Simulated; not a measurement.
# Ca2H2I2, RPBE with spin-orbit coupling: a self-consistent calculation at fixed positions

Program: an electronic-structure code (development build), plane waves with its own PAW datasets. The cell is strained, with displaced atoms. It was generated, and needn't be a real material.

## Input

Lengths are in Å, energies in eV and positions fractional. Keys for the starting density, mixing and convergence are left out.

```yaml
crystal:
  lattice:
    - [3.918554, -0.050885, -0.053214]
    - [-0.050885, 3.814531, -0.012012]
    - [-0.116872, -0.026381, 9.005746]
  atoms:
    - { symbol: Ca, position: [0.00204, 0.536177, 0.151464] }
    - { symbol: Ca, position: [0.498708, 0.995967, 0.837264] }
    - { symbol: H, position: [0.997839, 0.008156, 0.985471] }
    - { symbol: H, position: [0.50391, 0.538074, 0.991881] }
    - { symbol: I, position: [0.996397, 0.476248, 0.669798] }
    - { symbol: I, position: [0.511017, 0.008329, 0.329007] }
kpoints:
  mp_grid: { grid: [5, 5, 2], shift: [0.5, 0.0, 0.0] }
magnetization:
  noncollinear: true
  spin_orbit: true
scf:
  occupations: { method: gaussian, width: 0.0121 }
hamiltonian:
  pseudopotentials: { kind: paw_fr }
  xc: rpbe
basis:
  ecutwfc: 420
```

## Result

- Free energy: -18730.5329 eV per cell, -3121.7555 eV per atom (its zero depends on the PAW datasets)
- Energy extrapolated to zero smearing: -18730.5329 eV per cell
- Valence electrons: 56
- k-points at the start of the run: 26
- Spin: spinor wavefunctions, with every site's spin moment under 0.01 μB

Electrons near each atom are the smooth valence density's integral over a sphere (radii in Å: Ca 1.40, H 0.66, I 1.40). The spheres may overlap, only waves up to 11 Å⁻¹ are summed, and the values aren't ionic charges.

| Atom | Electrons |
|---|---|
| Ca 1 | 8.40 |
| Ca 2 | 8.44 |
| H 3 | 0.66 |
| H 4 | 0.66 |
| I 5 | 15.21 |
| I 6 | 15.20 |

Long-wave Fourier components of the smooth valence density, as its integral over the cell times exp(-iG·r), in electrons:

| h k l | d, Å | Re | Im |
|---|---|---|---|
| 0 0 1 | 9.003 | -3.20 | 0.46 |
| 0 0 2 | 4.502 | -18.1 | -0.22 |
| 1 0 0 | 3.917 | 0.02 | 1.02 |
| 0 1 0 | 3.813 | 0.32 | -0.59 |
| 1 0 -1 | 3.627 | -0.19 | -10.5 |
| 1 0 1 | 3.557 | 0.72 | 9.27 |
| 0 1 -1 | 3.520 | -2.23 | 11.9 |
| 0 1 1 | 3.503 | 1.78 | -7.47 |
| 0 0 3 | 3.001 | 10.8 | -0.61 |
| 1 0 -2 | 2.995 | 1.27 | 26.8 |
| 0 1 -2 | 2.919 | -1.16 | -25.8 |
| 1 0 2 | 2.917 | 0.42 | -27.0 |
| 0 1 2 | 2.900 | -0.71 | 27.2 |
| 1 -1 0 | 2.769 | -27.6 | 0.53 |

This state isn't known to be the ground state.
